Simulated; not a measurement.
# Hg2Pd6Mo8, r2SCAN: a self-consistent calculation at fixed positions

Program: an electronic-structure code (development build), plane waves with its own PAW datasets. The cell is a known structure type with other elements put in, at an estimated volume. It was generated, and needn't be a real material.

## Input

Lengths are in Å, energies in eV and positions fractional. Keys for the starting density, mixing and convergence are left out.

```yaml
crystal:
  lattice:
    - [6.362824, 0.0, 0.0]
    - [0.0, 6.362824, 0.0]
    - [0.0, 0.0, 6.362824]
  atoms:
    - { symbol: Hg, position: [0.0, 0.0, 0.0] }
    - { symbol: Hg, position: [0.5, 0.5, 0.5] }
    - { symbol: Pd, position: [0.25, 0.0, 0.5] }
    - { symbol: Pd, position: [0.5, 0.75, 0.0] }
    - { symbol: Pd, position: [0.75, 0.0, 0.5] }
    - { symbol: Pd, position: [0.5, 0.25, 0.0] }
    - { symbol: Pd, position: [0.0, 0.5, 0.75] }
    - { symbol: Pd, position: [0.0, 0.5, 0.25] }
    - { symbol: Mo, position: [0.25, 0.25, 0.25] }
    - { symbol: Mo, position: [0.25, 0.75, 0.75] }
    - { symbol: Mo, position: [0.75, 0.75, 0.25] }
    - { symbol: Mo, position: [0.75, 0.25, 0.75] }
    - { symbol: Mo, position: [0.75, 0.75, 0.75] }
    - { symbol: Mo, position: [0.75, 0.25, 0.25] }
    - { symbol: Mo, position: [0.25, 0.25, 0.75] }
    - { symbol: Mo, position: [0.25, 0.75, 0.25] }
kpoints:
  mp_grid: { grid: [3, 3, 3], shift: [0.5, 0.5, 0.5] }
magnetization:
  spin_polarized: false
scf:
  occupations: { method: fermi_dirac, width: 0.0214 }
  lower_state_search: "off"
hamiltonian:
  pseudopotentials: { kind: paw }
  xc: r2scan
basis:
  ecutwfc: 500
```

## Result

- Free energy: -109275.7935 eV per cell, -6829.7371 eV per atom (its zero depends on the PAW datasets)
- Energy extrapolated to zero smearing: -109275.7792 eV per cell
- Valence electrons: 260
- k-points at the start of the run: 4
- Spin: not polarised

Electrons near each atom are the smooth valence density's integral over a sphere (radii in Å: Hg 1.40, Pd 1.40, Mo 1.40). The spheres may overlap, only waves up to 11 Å⁻¹ are summed, and the values aren't ionic charges.

| Atom | Electrons |
|---|---|
| Hg 1 | 19.09 |
| Hg 2 | 19.09 |
| Pd 3 | 18.38 |
| Pd 4 | 18.38 |
| Pd 5 | 18.38 |
| Pd 6 | 18.38 |
| Pd 7 | 18.38 |
| Pd 8 | 18.38 |
| Mo 9 | 13.29 |
| Mo 10 | 13.29 |
| Mo 11 | 13.29 |
| Mo 12 | 13.29 |
| Mo 13 | 13.29 |
| Mo 14 | 13.29 |
| Mo 15 | 13.29 |
| Mo 16 | 13.29 |

Long-wave Fourier components of the smooth valence density, as its integral over the cell times exp(-iG·r), in electrons:

| h k l | d, Å | Re | Im |
|---|---|---|---|
| 0 1 1 | 4.499 | 2.67 | 0.00 |
| 0 1 -1 | 4.499 | 2.67 | 0.00 |
| 1 0 1 | 4.499 | 2.67 | 0.00 |
| 1 0 -1 | 4.499 | 2.67 | 0.00 |
| 1 1 0 | 4.499 | 2.67 | 0.00 |
| 1 -1 0 | 4.499 | 2.67 | 0.00 |
| 0 0 2 | 3.181 | -14.9 | 0.00 |
| 0 2 0 | 3.181 | -14.9 | 0.00 |
| 2 0 0 | 3.181 | -14.9 | 0.00 |
| 0 1 2 | 2.845 | 44.4 | 0.00 |
| 0 1 -2 | 2.845 | 44.4 | 0.00 |
| 0 2 1 | 2.845 | -44.4 | 0.00 |
| 0 2 -1 | 2.845 | -44.4 | 0.00 |
| 1 0 2 | 2.845 | -44.4 | 0.00 |

This state isn't known to be the ground state.
